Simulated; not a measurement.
# H8Na2Ga2Si, PBE: a self-consistent calculation at fixed positions

Program: an electronic-structure code (development build), plane waves with its own PAW datasets. The cell is a crystal's, with a point defect. It was generated, and needn't be a real material.

## Input

Lengths are in Å, energies in eV and positions fractional. Keys for the starting density, mixing and convergence are left out.

```yaml
crystal:
  lattice:
    - [3.781813, 3.416106, -0.027315]
    - [3.806862, -3.443352, 0.012223]
    - [0.015138, 0.04314, -7.50992]
  atoms:
    - { symbol: H, position: [0.167907, 0.170166, 0.745274] }
    - { symbol: H, position: [0.811288, 0.810381, 0.262241] }
    - { symbol: H, position: [0.197042, 0.193992, 0.244313] }
    - { symbol: H, position: [0.795285, 0.831674, 0.762082] }
    - { symbol: H, position: [0.676816, 0.320284, 0.564514] }
    - { symbol: H, position: [0.326792, 0.68851, 0.068754] }
    - { symbol: H, position: [0.302649, 0.676621, 0.425776] }
    - { symbol: H, position: [0.661594, 0.311679, 0.914681] }
    - { symbol: Na, position: [0.356554, 0.629521, 0.75314] }
    - { symbol: Na, position: [0.619734, 0.362745, 0.247719] }
    - { symbol: Ga, position: [0.830239, 0.187981, 0.755445] }
    - { symbol: Ga, position: [0.186591, 0.849282, 0.261349] }
    - { symbol: Si, position: [0.288322, 0.116728, 0.951553] }
kpoints:
  mp_grid: { grid: [4, 4, 3], shift: [0.0, 0.0, 0.0] }
magnetization:
  spin_polarized: false
scf:
  occupations: { method: cold, width: 0.0288 }
  lower_state_search: "off"
hamiltonian:
  pseudopotentials: { kind: paw }
  xc: pbe
basis:
  ecutwfc: 420
```

## Result

- Free energy: -11297.5042 eV per cell, -869.0388 eV per atom (its zero depends on the PAW datasets)
- Energy extrapolated to zero smearing: -11297.5041 eV per cell
- Valence electrons: 56
- k-points at the start of the run: 26
- Spin: not polarised

Electrons near each atom are the smooth valence density's integral over a sphere (radii in Å: H 0.66, Na 1.40, Ga 1.40, Si 1.40). The spheres may overlap, only waves up to 11 Å⁻¹ are summed, and the values aren't ionic charges.

| Atom | Electrons |
|---|---|
| H 1 | 0.70 |
| H 2 | 0.58 |
| H 3 | 0.62 |
| H 4 | 0.59 |
| H 5 | 0.63 |
| H 6 | 0.62 |
| H 7 | 0.67 |
| H 8 | 0.67 |
| Na 9 | 8.24 |
| Na 10 | 8.17 |
| Ga 11 | 12.23 |
| Ga 12 | 12.12 |
| Si 13 | 3.07 |

Long-wave Fourier components of the smooth valence density, as its integral over the cell times exp(-iG·r), in electrons:

| h k l | d, Å | Re | Im |
|---|---|---|---|
| 0 0 1 | 7.510 | 2.92 | 1.06 |
| 0 1 0 | 5.107 | 2.31 | -3.13 |
| 1 0 0 | 5.070 | -1.63 | -3.75 |
| 0 1 -1 | 4.234 | -7.97 | -0.52 |
| 1 0 1 | 4.224 | -9.76 | 0.53 |
| 0 1 1 | 4.212 | 10.1 | -3.85 |
| 1 0 -1 | 4.180 | 8.01 | -2.61 |
| 1 1 0 | 3.794 | 33.7 | -2.77 |
| 0 0 2 | 3.755 | -34.1 | 3.56 |
| 1 -1 0 | 3.429 | -10.6 | -1.95 |
| 1 1 1 | 3.392 | -1.81 | -0.57 |
| 1 1 -1 | 3.381 | -0.76 | -0.76 |
| 1 -1 1 | 3.133 | -26.6 | -1.60 |
| 1 -1 -1 | 3.106 | 28.0 | 1.61 |

This state isn't known to be the ground state.
